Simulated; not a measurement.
# Sr2Te2, PBE: a self-consistent calculation at fixed positions

Program: an electronic-structure code (development build), plane waves with its own PAW datasets. The cell is strained, with displaced atoms. It was generated, and needn't be a real material.

## Input

Lengths are in Å, energies in eV and positions fractional. Keys for the starting density, mixing and convergence are left out.

```yaml
crystal:
  lattice:
    - [-3.184324, 0.065592, 3.257097]
    - [2.993263, -0.079348, 3.066036]
    - [-0.144939, 6.339605, -0.013756]
  atoms:
    - { symbol: Sr, position: [0.098199, 0.871824, 0.988356] }
    - { symbol: Sr, position: [0.533759, 0.592182, 0.430949] }
    - { symbol: Te, position: [0.014728, 0.989166, 0.487197] }
    - { symbol: Te, position: [0.522696, 0.490639, 0.998462] }
kpoints:
  mp_grid: { grid: [4, 4, 3], shift: [0.0, 0.0, 0.0] }
magnetization:
  spin_polarized: false
scf:
  occupations: { method: fermi_dirac }
  lower_state_search: "off"
hamiltonian:
  pseudopotentials: { kind: paw }
  xc: pbe
basis:
  ecutwfc: 420
```

## Result

- Free energy: -21051.8432 eV per cell, -5262.9608 eV per atom (its zero depends on the PAW datasets)
- Energy extrapolated to zero smearing: -21051.8432 eV per cell
- Valence electrons: 52
- k-points at the start of the run: 26
- Spin: not polarised

Electrons near each atom are the smooth valence density's integral over a sphere (radii in Å: Sr 1.40, Te 1.40). The spheres may overlap, only waves up to 11 Å⁻¹ are summed, and the values aren't ionic charges.

| Atom | Electrons |
|---|---|
| Sr 1 | 8.29 |
| Sr 2 | 8.25 |
| Te 3 | 14.36 |
| Te 4 | 14.48 |

Long-wave Fourier components of the smooth valence density, as its integral over the cell times exp(-iG·r), in electrons:

| h k l | d, Å | Re | Im |
|---|---|---|---|
| 0 0 1 | 6.334 | 0.76 | -3.81 |
| 1 0 0 | 4.552 | -1.02 | -1.87 |
| 0 1 0 | 4.282 | -0.96 | 8.38 |
| 1 0 1 | 3.750 | -11.8 | -0.11 |
| 1 0 -1 | 3.646 | -12.9 | -3.48 |
| 0 1 -1 | 3.609 | -14.7 | -1.45 |
| 0 1 1 | 3.488 | -12.3 | 1.12 |
| 0 0 2 | 3.167 | 27.8 | 6.24 |
| 1 1 0 | 3.157 | 28.1 | -3.62 |
| 1 -1 0 | 3.082 | 24.2 | -6.42 |
| 1 1 -1 | 2.833 | 2.92 | 4.68 |
| 1 -1 1 | 2.824 | -2.16 | -8.16 |
| 1 1 1 | 2.818 | 0.19 | 1.38 |
| 1 -1 -1 | 2.722 | -3.68 | -3.42 |

This state isn't known to be the ground state.
